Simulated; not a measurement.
# Tb2O7Br2Bi4, PBE: a self-consistent calculation at fixed positions

Program: an electronic-structure code (development build), plane waves with its own PAW datasets. The cell is a crystal's, with a point defect. It was generated, and needn't be a real material.

## Input

Lengths are in Å, energies in eV and positions fractional. Keys for the starting density, mixing and convergence are left out.

```yaml
crystal:
  lattice:
    - [7.950369, -0.099927, 0.008575]
    - [-0.049963, 3.934546, 0.00852]
    - [3.985303, -0.029856, 9.122946]
  atoms:
    - { symbol: Tb, position: [0.007066, 0.989705, 0.975946], spin: 6.0 }
    - { symbol: Tb, position: [0.515483, 0.995087, 0.996928], spin: -6.0 }
    - { symbol: O, position: [0.327794, 0.986225, 0.847014] }
    - { symbol: O, position: [0.82574, 0.013064, 0.845546] }
    - { symbol: O, position: [0.075861, 0.489645, 0.852462] }
    - { symbol: O, position: [0.568693, 0.50395, 0.842338] }
    - { symbol: O, position: [0.160187, 0.010917, 0.164333] }
    - { symbol: O, position: [0.424174, 0.489044, 0.160041] }
    - { symbol: O, position: [0.908969, 0.503515, 0.160213] }
    - { symbol: Br, position: [0.268442, 0.035984, 0.508238] }
    - { symbol: Br, position: [0.755884, 0.016789, 0.504942] }
    - { symbol: Bi, position: [0.388696, 0.487718, 0.727259] }
    - { symbol: Bi, position: [0.880704, 0.507132, 0.735362] }
    - { symbol: Bi, position: [0.103886, 0.491891, 0.279332] }
    - { symbol: Bi, position: [0.616759, 0.481988, 0.27077] }
kpoints:
  mp_grid: { grid: [3, 5, 2], shift: [0.5, 0.5, 0.5] }
magnetization:
  spin_polarized: true
scf:
  occupations: { method: fermi_dirac }
hamiltonian:
  pseudopotentials: { kind: paw }
  xc: pbe
total_charge: 1
basis:
  ecutwfc: 420
```

## Result

- Free energy: -79031.3662 eV per cell, -5268.7577 eV per atom (its zero depends on the PAW datasets)
- Energy extrapolated to zero smearing: -79031.2274 eV per cell
- Valence electrons: 153
- k-points at the start of the run: 15
- Spin: collinear
- Total spin moment of the cell: about 0.0 μB

Electrons near each atom are the smooth valence density's integral over a sphere (radii in Å: Tb 1.40, O 0.95, Br 1.40, Bi 1.40). The spheres may overlap, only waves up to 11 Å⁻¹ are summed, and the values aren't ionic charges. The spin moments are the program's own, from other spheres that don't overlap.

| Atom | Electrons | Spin moment, μB |
|---|---|---|
| Tb 1 | 16.72 | 5.88 |
| Tb 2 | 16.62 | -5.84 |
| O 3 | 5.66 | 0.00 |
| O 4 | 5.73 | 0.00 |
| O 5 | 5.70 | 0.02 |
| O 6 | 5.68 | -0.02 |
| O 7 | 5.62 | 0.00 |
| O 8 | 5.62 | -0.02 |
| O 9 | 5.63 | 0.02 |
| Br 10 | 6.02 | 0.00 |
| Br 11 | 6.02 | 0.00 |
| Bi 12 | 12.69 | 0.00 |
| Bi 13 | 12.68 | 0.00 |
| Bi 14 | 12.62 | 0.00 |
| Bi 15 | 12.69 | 0.00 |

Long-wave Fourier components of the smooth valence density, as its integral over the cell times exp(-iG·r), in electrons:

| h k l | d, Å | Re | Im |
|---|---|---|---|
| 0 0 1 | 9.119 | 37.4 | 7.90 |
| 1 0 1 | 7.293 | -1.31 | -2.55 |
| 1 0 0 | 7.280 | 2.41 | -2.45 |
| 1 0 2 | 4.834 | -5.25 | 4.58 |
| 1 0 -1 | 4.823 | 4.73 | 0.37 |
| 0 0 2 | 4.559 | -17.9 | 11.5 |
| 2 0 1 | 3.974 | 1.18 | -3.21 |
| 0 1 0 | 3.934 | -8.64 | -2.80 |
| 2 0 2 | 3.646 | 25.4 | -1.33 |
| 2 0 0 | 3.640 | 27.4 | 2.06 |
| 0 1 1 | 3.618 | 19.1 | 8.83 |
| 0 1 -1 | 3.606 | 22.3 | -4.10 |
| 1 -1 0 | 3.497 | 3.14 | -5.64 |
| 1 -1 1 | 3.494 | -3.41 | -1.59 |

This state isn't known to be the ground state. An open f shell has many self-consistent states, and a run often ends in a higher one.
